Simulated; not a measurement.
# TmSi, PBE: a self-consistent calculation at fixed positions

Program: an electronic-structure code (development build), plane waves with its own PAW datasets. The cell is a known structure type with other elements put in, then strained and with its atoms displaced. It was generated, and needn't be a real material.

## Input

Lengths are in Å, energies in eV and positions fractional. Keys for the starting density, mixing and convergence are left out.

```yaml
crystal:
  lattice:
    - [0.000347, 2.671762, 2.700735]
    - [2.669476, -0.004098, 2.705179]
    - [2.68116, 2.687891, -0.015782]
  atoms:
    - { symbol: Tm, position: [0.996681, 0.000374, 0.002538] }
    - { symbol: Si, position: [0.488655, 0.499906, 0.508596] }
kpoints:
  mp_grid: { grid: [6, 6, 6], shift: [0.5, 0.0, 0.0] }
magnetization:
  spin_polarized: false
scf:
  occupations: { method: fermi_dirac }
  lower_state_search: "off"
hamiltonian:
  pseudopotentials: { kind: paw }
  xc: pbe
basis:
  ecutwfc: 420
```

## Result

- Free energy: -13547.1537 eV per cell, -6773.5769 eV per atom (its zero depends on the PAW datasets)
- Energy extrapolated to zero smearing: -13546.9948 eV per cell
- Valence electrons: 27
- k-points at the start of the run: 108
- Spin: not polarised

Electrons near each atom are the smooth valence density's integral over a sphere (radii in Å: Tm 1.40, Si 1.40). The spheres may overlap, only waves up to 11 Å⁻¹ are summed, and the values aren't ionic charges.

| Atom | Electrons |
|---|---|
| Tm 1 | 21.19 |
| Si 2 | 3.55 |

Long-wave Fourier components of the smooth valence density, as its integral over the cell times exp(-iG·r), in electrons:

| h k l | d, Å | Re | Im |
|---|---|---|---|
| 0 0 1 | 3.122 | 14.9 | -0.19 |
| 0 1 0 | 3.104 | 14.8 | -0.04 |
| 1 1 1 | 3.098 | 14.8 | 0.02 |
| 1 0 0 | 3.097 | 14.8 | 0.24 |
| 1 1 0 | 2.711 | 15.5 | 0.33 |
| 1 0 1 | 2.682 | 15.4 | 0.09 |
| 0 1 1 | 2.675 | 15.3 | -0.31 |
| 0 1 -1 | 1.914 | 11.0 | 0.15 |
| 1 0 -1 | 1.908 | 11.0 | 0.40 |
| 1 2 1 | 1.900 | 10.9 | 0.00 |
| 2 1 1 | 1.899 | 10.9 | 0.25 |
| 1 1 2 | 1.898 | 10.9 | -0.14 |
| 1 -1 0 | 1.890 | 10.9 | 0.25 |
| 1 1 -1 | 1.637 | 9.36 | 0.34 |

This state isn't known to be the ground state.
